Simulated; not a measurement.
# V2Ca4O4, r2SCAN: a self-consistent calculation at fixed positions

Program: an electronic-structure code (development build), plane waves with its own PAW datasets. The cell is a known structure type with other elements put in, at an estimated volume. It was generated, and needn't be a real material.

## Input

Lengths are in Å, energies in eV and positions fractional. Keys for the starting density, mixing and convergence are left out.

```yaml
crystal:
  lattice:
    - [2.94095272, 0.0, 0.0]
    - [1.47047636, -5.28745773, 0.0]
    - [0.0, 0.0, -8.63513751]
  atoms:
    - { symbol: V, position: [0.1219, 0.7562, 0.0] }
    - { symbol: V, position: [0.8781, 0.2438, 0.5] }
    - { symbol: Ca, position: [0.3944, 0.2112, 0.1526] }
    - { symbol: Ca, position: [0.6056, 0.7888, 0.6526] }
    - { symbol: Ca, position: [0.1479, 0.7042, 0.3306] }
    - { symbol: Ca, position: [0.8521, 0.2958, 0.8306] }
    - { symbol: O, position: [0.4799, 0.0402, 0.4099] }
    - { symbol: O, position: [0.5201, 0.9598, 0.9099] }
    - { symbol: O, position: [0.2795, 0.441, 0.5922] }
    - { symbol: O, position: [0.7205, 0.559, 0.0922] }
kpoints:
  mp_grid: { grid: [6, 4, 2], shift: [0.0, 0.0, 0.5] }
magnetization:
  spin_polarized: false
scf:
  occupations: { method: fermi_dirac }
  lower_state_search: "off"
hamiltonian:
  pseudopotentials: { kind: paw }
  xc: r2scan
basis:
  ecutwfc: 500
```

## Result

- Free energy: -15401.0642 eV per cell, -1540.1064 eV per atom (its zero depends on the PAW datasets)
- Energy extrapolated to zero smearing: -15400.9173 eV per cell
- Valence electrons: 90
- k-points at the start of the run: 14
- Spin: not polarised

Electrons near each atom are the smooth valence density's integral over a sphere (radii in Å: V 1.40, Ca 1.40, O 0.95). The spheres may overlap, only waves up to 11 Å⁻¹ are summed, and the values aren't ionic charges.

| Atom | Electrons |
|---|---|
| V 1 | 12.88 |
| V 2 | 12.88 |
| Ca 3 | 8.76 |
| Ca 4 | 8.76 |
| Ca 5 | 8.72 |
| Ca 6 | 8.72 |
| O 7 | 5.77 |
| O 8 | 5.77 |
| O 9 | 5.76 |
| O 10 | 5.76 |

Long-wave Fourier components of the smooth valence density, as its integral over the cell times exp(-iG·r), in electrons:

| h k l | d, Å | Re | Im |
|---|---|---|---|
| 0 1 0 | 5.287 | 0.66 | 0.00 |
| 0 1 1 | 4.509 | 1.28 | 11.2 |
| 0 1 -1 | 4.509 | -1.28 | 11.2 |
| 0 0 2 | 4.318 | 16.5 | -1.47 |
| 0 1 2 | 3.344 | 1.89 | 10.5 |
| 0 1 -2 | 3.344 | 1.89 | -10.5 |
| 1 0 0 | 2.833 | -0.39 | 0.00 |
| 1 1 0 | 2.833 | -0.39 | 0.00 |
| 1 0 1 | 2.692 | -8.30 | -2.76 |
| 1 0 -1 | 2.692 | 8.30 | -2.76 |
| 1 1 1 | 2.692 | 8.29 | 2.76 |
| 1 1 -1 | 2.692 | -8.29 | 2.76 |
| 0 2 0 | 2.644 | -18.9 | 0.00 |
| 0 1 3 | 2.528 | -2.04 | 31.8 |

This state isn't known to be the ground state.
